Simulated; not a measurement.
# Co4C4O12, PBE +U: a self-consistent calculation at fixed positions

Program: an electronic-structure code (development build), plane waves with its own PAW datasets. The cell matches entry 9007713 of the Crystallography Open Database, at 1.020 times its volume per atom.

## Input

Lengths are in Å, energies in eV and positions fractional. Keys for the starting density, mixing and convergence are left out.

```yaml
crystal:
  lattice:
    - [2.34645741, -1.35472204, 10.04191963]
    - [-2.34645741, 1.3547321, 5.02095982]
    - [2.34645741, 4.06418625, 0.0]
  atoms:
    - { symbol: Co, position: [0.0, 0.0, 0.0] }
    - { symbol: Co, position: [0.5, 0.0, 0.5] }
    - { symbol: Co, position: [0.0, 0.5, 0.5] }
    - { symbol: Co, position: [0.5, 0.5, 0.0] }
    - { symbol: C, position: [0.25, 0.25, 0.0] }
    - { symbol: C, position: [0.75, 0.25, 0.5] }
    - { symbol: C, position: [0.25, 0.75, 0.5] }
    - { symbol: C, position: [0.75, 0.75, 0.0] }
    - { symbol: O, position: [0.25, 0.25, 0.7234] }
    - { symbol: O, position: [0.75, 0.25, 0.2234] }
    - { symbol: O, position: [0.3883, 0.9734, 0.1383] }
    - { symbol: O, position: [0.8883, 0.9734, 0.6383] }
    - { symbol: O, position: [0.1117, 0.5266, 0.1383] }
    - { symbol: O, position: [0.6117, 0.5266, 0.6383] }
    - { symbol: O, position: [0.25, 0.75, 0.7766] }
    - { symbol: O, position: [0.75, 0.75, 0.2766] }
    - { symbol: O, position: [0.1117, 0.0266, 0.3617] }
    - { symbol: O, position: [0.6117, 0.0266, 0.8617] }
    - { symbol: O, position: [0.3883, 0.4734, 0.3617] }
    - { symbol: O, position: [0.8883, 0.4734, 0.8617] }
kpoints:
  mp_grid: { grid: [3, 5, 4], shift: [0.5, 0.5, 0.5] }
magnetization:
  spin_polarized: true
scf:
  occupations: { method: gaussian, width: 0.2474 }
hamiltonian:
  pseudopotentials: { kind: paw }
  xc: pbe
  hubbard:
    projectors: all-electron-ortho-atomic
    sites: [{ species: Co, l: d, u_eff: 6.9 }]
basis:
  ecutwfc: 420
```

## Result

- Free energy: -28305.8877 eV per cell, -1415.2944 eV per atom (its zero depends on the PAW datasets)
- Energy extrapolated to zero smearing: -28305.8877 eV per cell
- Valence electrons: 156
- k-points at the start of the run: 30 (the crystal's symmetry wasn't imposed)
- Spin: collinear
- Total spin moment of the cell: about 0.0 μB

Electrons near each atom are the smooth valence density's integral over a sphere (radii in Å: Co 1.39, C 1.06, O 0.95). The spheres may overlap, only waves up to 11 Å⁻¹ are summed, and the values aren't ionic charges. The spin moments are the program's own, from other spheres that don't overlap.

| Atom | Electrons | Spin moment, μB |
|---|---|---|
| Co 1 | 16.27 | -2.67 |
| Co 2 | 16.27 | -2.67 |
| Co 3 | 16.27 | 2.67 |
| Co 4 | 16.27 | 2.67 |
| C 5 | 5.82 | 0.00 |
| C 6 | 5.82 | 0.00 |
| C 7 | 5.82 | 0.00 |
| C 8 | 5.82 | 0.00 |
| O 9 | 5.97 | 0.00 |
| O 10 | 5.97 | 0.00 |
| O 11 | 5.97 | 0.00 |
| O 12 | 5.97 | 0.00 |
| O 13 | 5.97 | 0.00 |
| O 14 | 5.97 | 0.00 |
| O 15 | 5.97 | 0.00 |
| O 16 | 5.97 | 0.00 |
| O 17 | 5.97 | 0.00 |
| O 18 | 5.97 | 0.00 |
| O 19 | 5.97 | 0.00 |
| O 20 | 5.97 | 0.00 |

Long-wave Fourier components of the smooth valence density, as its integral over the cell times exp(-iG·r), in electrons:

| h k l | d, Å | Re | Im |
|---|---|---|---|
| 1 1 1 | 3.577 | 30.9 | 0.00 |
| 1 1 -1 | 3.577 | 30.9 | 0.00 |
| 2 0 0 | 3.577 | 30.9 | 0.00 |
| 2 2 0 | 2.762 | 66.0 | 0.00 |
| 3 1 1 | 2.762 | 66.0 | 0.00 |
| 3 1 -1 | 2.762 | 66.0 | 0.00 |
| 4 2 0 | 2.510 | -8.27 | 0.00 |
| 0 0 2 | 2.346 | 29.9 | 0.00 |
| 1 -1 -1 | 2.346 | 29.9 | 0.00 |
| 1 -1 1 | 2.346 | 29.9 | 0.00 |
| 2 1 2 | 2.126 | 30.1 | 0.00 |
| 1 2 1 | 2.126 | -30.1 | 0.00 |
| 2 1 -2 | 2.126 | -30.1 | 0.00 |
| 3 0 -1 | 2.126 | 30.1 | 0.00 |

This state isn't known to be the ground state.
